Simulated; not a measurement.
# TlHgBr3, a composed functional: a self-consistent calculation at fixed positions

Program: an electronic-structure code (development build), plane waves with its own PAW datasets. The cell is a known structure type with other elements put in, then strained and with its atoms displaced. It was generated, and needn't be a real material.

## Input

Lengths are in Å, energies in eV and positions fractional. Keys for the starting density, mixing and convergence are left out.

```yaml
crystal:
  lattice:
    - [5.458983, -0.012712, 0.059415]
    - [-0.012712, 5.548305, -0.034436]
    - [0.059415, -0.034436, 5.244571]
  atoms:
    - { symbol: Tl, position: [0.02213, 0.007362, 0.996288] }
    - { symbol: Hg, position: [0.502537, 0.498321, 0.49477] }
    - { symbol: Br, position: [0.005615, 0.492885, 0.474473] }
    - { symbol: Br, position: [0.497222, 0.997583, 0.486214] }
    - { symbol: Br, position: [0.511357, 0.493501, 0.989977] }
kpoints:
  mp_grid: { grid: [2, 2, 2], shift: [0, 0, 0] }
magnetization:
  spin_polarized: false
scf:
  occupations: { method: fermi_dirac }
hamiltonian:
  pseudopotentials: { kind: paw }
  xc:
    exchange: pbe
    correlation: pbe
    exx: { coeff: 0.334, omega: 0.328 }
basis:
  ecutwfc: 420
```

## Result

The hybrid ran on the mesh above. Its free energy and density were then corrected to a 4×3×4 mesh, by adding the change that a PBE run showed between the two meshes.

- Free energy: -33626.1951 eV per cell, -6725.2390 eV per atom (its zero depends on the PAW datasets)
- Valence electrons: 54
- k-points at the start of the run: 8
- Spin: not polarised

Electrons near each atom are the smooth valence density's integral over a sphere (radii in Å: Tl 1.40, Hg 1.40, Br 1.40). The spheres may overlap, only waves up to 11 Å⁻¹ are summed, and the values aren't ionic charges.

| Atom | Electrons |
|---|---|
| Tl 1 | 11.06 |
| Hg 2 | 18.54 |
| Br 3 | 6.10 |
| Br 4 | 6.09 |
| Br 5 | 6.14 |

Long-wave Fourier components of the smooth valence density, as its integral over the cell times exp(-iG·r), in electrons:

| h k l | d, Å | Re | Im |
|---|---|---|---|
| 0 1 0 | 5.548 | -12.1 | -1.04 |
| 1 0 0 | 5.458 | -12.2 | -1.06 |
| 0 0 1 | 5.243 | -11.9 | -1.28 |
| 1 -1 0 | 3.899 | 19.1 | -1.33 |
| 1 1 0 | 3.882 | 19.0 | -1.96 |
| 0 1 -1 | 3.835 | 19.0 | -1.00 |
| 1 0 1 | 3.824 | 19.0 | -0.79 |
| 0 1 1 | 3.787 | 18.9 | 0.42 |
| 1 0 -1 | 3.740 | 18.8 | -1.01 |
| 1 -1 1 | 3.167 | 3.69 | -0.21 |
| 1 1 1 | 3.130 | 3.42 | -0.52 |
| 1 1 -1 | 3.110 | 3.28 | -1.90 |
| 1 -1 -1 | 3.092 | 3.24 | -1.57 |
| 0 2 0 | 2.774 | 25.3 | 0.14 |

This state isn't known to be the ground state.
